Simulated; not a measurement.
# Si2Co3Hf, r2SCANh: a self-consistent calculation at fixed positions

Program: an electronic-structure code (development build), plane waves with its own PAW datasets. The cell is a known structure type with other elements put in, then strained and with its atoms displaced. It was generated, and needn't be a real material.

## Input

Lengths are in Å, energies in eV and positions fractional. Keys for the starting density, mixing and convergence are left out.

```yaml
crystal:
  lattice:
    - [2.793884, 4.625261, 0.094549]
    - [-2.578502, 4.50091, -0.014455]
    - [0.068375, 0.029007, 3.35405]
  atoms:
    - { symbol: Si, position: [0.299502, 0.311626, 0.079251] }
    - { symbol: Si, position: [0.729224, 0.621782, 0.059036] }
    - { symbol: Co, position: [0.557838, 0.443048, 0.556707] }
    - { symbol: Co, position: [0.474765, 0.991694, 0.476558] }
    - { symbol: Co, position: [0.977238, 0.533219, 0.535996] }
    - { symbol: Hf, position: [0.995341, 0.968965, 0.97377] }
kpoints:
  mp_grid: { grid: [2, 2, 3], shift: [0, 0, 0] }
magnetization:
  spin_polarized: false
scf:
  occupations: { method: gaussian, width: 0.0111 }
hamiltonian:
  pseudopotentials: { kind: paw }
  xc: r2scanh
basis:
  ecutwfc: 500
```

## Result

The hybrid ran on the mesh above. Its free energy and density were then corrected to a 4×4×5 mesh, by adding the change that an r2SCAN run showed between the two meshes.

- Free energy: -32400.3528 eV per cell, -5400.0588 eV per atom (its zero depends on the PAW datasets)
- Valence electrons: 85
- k-points at the start of the run: 8
- Spin: not polarised

Electrons near each atom are the smooth valence density's integral over a sphere (radii in Å: Si 1.40, Co 1.39, Hf 1.40). The spheres may overlap, only waves up to 11 Å⁻¹ are summed, and the values aren't ionic charges.

| Atom | Electrons |
|---|---|
| Si 1 | 4.22 |
| Si 2 | 4.50 |
| Co 3 | 16.99 |
| Co 4 | 17.25 |
| Co 5 | 17.68 |
| Hf 6 | 23.70 |

Long-wave Fourier components of the smooth valence density, as its integral over the cell times exp(-iG·r), in electrons:

| h k l | d, Å | Re | Im |
|---|---|---|---|
| 1 0 0 | 4.720 | 6.55 | 5.87 |
| 1 1 0 | 4.559 | 3.13 | 2.15 |
| 0 1 0 | 4.533 | 4.76 | 2.25 |
| 0 0 1 | 3.352 | -18.0 | 7.45 |
| 1 0 1 | 2.791 | 24.2 | 0.16 |
| 0 1 -1 | 2.729 | 24.6 | 9.29 |
| 1 1 1 | 2.721 | 25.5 | 11.5 |
| 2 1 0 | 2.698 | 4.84 | 11.8 |
| 1 -1 0 | 2.682 | 2.84 | -16.4 |
| 1 1 -1 | 2.680 | 27.4 | -1.15 |
| 1 0 -1 | 2.678 | 28.3 | -6.54 |
| 0 1 1 | 2.662 | 24.9 | -1.56 |
| 1 2 0 | 2.594 | 4.35 | -3.43 |
| 2 0 0 | 2.360 | 42.6 | 0.28 |

This state isn't known to be the ground state.
